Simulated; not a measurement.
# CaTiO3, PBE0: a self-consistent calculation at fixed positions

Program: an electronic-structure code (development build), plane waves with its own PAW datasets. The cell is strained, with displaced atoms. It was generated, and needn't be a real material.

## Input

Lengths are in Å, energies in eV and positions fractional. Keys for the starting density, mixing and convergence are left out.

```yaml
crystal:
  lattice:
    - [2.677785, 2.687884, -0.016719]
    - [2.659551, -2.669866, -0.004466]
    - [0.015092, 0.008624, -3.822282]
  atoms:
    - { symbol: Ca, position: [0.512242, 0.489191, 0.003347] }
    - { symbol: Ti, position: [0.005353, 0.017305, 0.505594], spin: 1.0 }
    - { symbol: O, position: [0.985489, 0.0173, 0.015674] }
    - { symbol: O, position: [0.490137, 0.9783, 0.490979] }
    - { symbol: O, position: [0.034938, 0.495415, 0.513498] }
kpoints:
  mp_grid: { grid: [3, 3, 3], shift: [0, 0, 0] }
magnetization:
  spin_polarized: true
scf:
  occupations: { method: gaussian, width: 0.0131 }
hamiltonian:
  pseudopotentials: { kind: paw }
  xc: pbe0
basis:
  ecutwfc: 420
```

## Result

The hybrid ran on the mesh above. Its free energy and density were then corrected to a 5×5×5 mesh, by adding the change that a PBE run showed between the two meshes.

- Free energy: -6027.3345 eV per cell, -1205.4669 eV per atom (its zero depends on the PAW datasets)
- Valence electrons: 40
- k-points at the start of the run: 14
- Spin: collinear, with every site's spin moment under 0.01 μB

Electrons near each atom are the smooth valence density's integral over a sphere (radii in Å: Ca 1.40, Ti 1.40, O 0.95). The spheres may overlap, only waves up to 11 Å⁻¹ are summed, and the values aren't ionic charges.

| Atom | Electrons |
|---|---|
| Ca 1 | 8.36 |
| Ti 2 | 12.62 |
| O 3 | 5.83 |
| O 4 | 5.83 |
| O 5 | 5.85 |

Long-wave Fourier components of the smooth valence density, as its integral over the cell times exp(-iG·r), in electrons:

| h k l | d, Å | Re | Im |
|---|---|---|---|
| 0 0 1 | 3.822 | -6.85 | -0.21 |
| 1 0 0 | 3.794 | 6.72 | -0.74 |
| 0 1 0 | 3.768 | 6.72 | -1.38 |
| 1 0 1 | 2.705 | -7.17 | 2.70 |
| 0 1 1 | 2.687 | -7.28 | -1.22 |
| 1 0 -1 | 2.681 | -7.35 | 1.67 |
| 0 1 -1 | 2.680 | -7.29 | 0.14 |
| 1 -1 0 | 2.679 | 7.30 | 1.96 |
| 1 1 0 | 2.669 | 7.37 | -1.09 |
| 1 -1 1 | 2.198 | 8.90 | -1.74 |
| 1 1 1 | 2.196 | 8.97 | 0.36 |
| 1 -1 -1 | 2.189 | 8.89 | -1.08 |
| 1 1 -1 | 2.180 | 9.03 | 1.04 |
| 0 0 2 | 1.911 | 16.3 | -1.18 |

This state isn't known to be the ground state. A hybrid can settle in a wrong state on a partly filled d or f shell, so these values are doubtful.
